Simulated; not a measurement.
# Se2Fe2As2O2, PBE: a self-consistent calculation at fixed positions

Program: an electronic-structure code (development build), plane waves with its own PAW datasets. The cell is a known structure type with other elements put in, at an estimated volume. It was generated, and needn't be a real material.

## Input

Lengths are in Å, energies in eV and positions fractional. Keys for the starting density, mixing and convergence are left out.

```yaml
crystal:
  lattice:
    - [3.863184, 0.0, 0.0]
    - [0.0, 3.863184, 0.0]
    - [0.0, 0.0, 8.368017]
  atoms:
    - { symbol: Se, position: [0.25, 0.25, 0.14154] }
    - { symbol: Se, position: [0.75, 0.75, 0.85846] }
    - { symbol: Fe, position: [0.75, 0.25, 0.5] }
    - { symbol: Fe, position: [0.25, 0.75, 0.5] }
    - { symbol: As, position: [0.25, 0.25, 0.6512] }
    - { symbol: As, position: [0.75, 0.75, 0.3488] }
    - { symbol: O, position: [0.75, 0.25, 0.0] }
    - { symbol: O, position: [0.25, 0.75, 0.0] }
kpoints:
  mp_grid: { grid: [5, 5, 2], shift: [0.0, 0.0, 0.5] }
magnetization:
  spin_polarized: false
scf:
  occupations: { method: fermi_dirac, width: 0.0638 }
  lower_state_search: "off"
hamiltonian:
  pseudopotentials: { kind: paw }
  xc: pbe
total_charge: 2
basis:
  ecutwfc: 420
```

## Result

- Free energy: -30760.7795 eV per cell, -3845.0974 eV per atom (its zero depends on the PAW datasets)
- Energy extrapolated to zero smearing: -30760.7240 eV per cell
- Valence electrons: 104
- k-points at the start of the run: 6
- Spin: not polarised

Electrons near each atom are the smooth valence density's integral over a sphere (radii in Å: Se 1.40, Fe 1.40, As 1.40, O 0.95). The spheres may overlap, only waves up to 11 Å⁻¹ are summed, and the values aren't ionic charges.

| Atom | Electrons |
|---|---|
| Se 1 | 14.29 |
| Se 2 | 14.29 |
| Fe 3 | 15.87 |
| Fe 4 | 15.87 |
| As 5 | 14.17 |
| As 6 | 14.17 |
| O 7 | 5.34 |
| O 8 | 5.34 |

Long-wave Fourier components of the smooth valence density, as its integral over the cell times exp(-iG·r), in electrons:

| h k l | d, Å | Re | Im |
|---|---|---|---|
| 0 0 1 | 8.368 | -16.4 | 0.00 |
| 0 0 2 | 4.184 | 23.8 | 0.00 |
| 0 1 1 | 3.507 | -0.27 | 0.00 |
| 0 1 -1 | 3.507 | 0.27 | 0.00 |
| 1 0 1 | 3.507 | -0.27 | 0.00 |
| 1 0 -1 | 3.507 | 0.27 | 0.00 |
| 0 1 2 | 2.838 | -38.3 | 0.00 |
| 0 1 -2 | 2.838 | 38.3 | 0.00 |
| 1 0 2 | 2.838 | -38.3 | 0.00 |
| 1 0 -2 | 2.838 | 38.3 | 0.00 |
| 0 0 3 | 2.789 | -13.5 | 0.00 |
| 1 1 0 | 2.732 | -9.13 | 0.00 |
| 1 -1 0 | 2.732 | 9.13 | 0.00 |
| 1 1 1 | 2.597 | -14.6 | 0.00 |

This state isn't known to be the ground state.
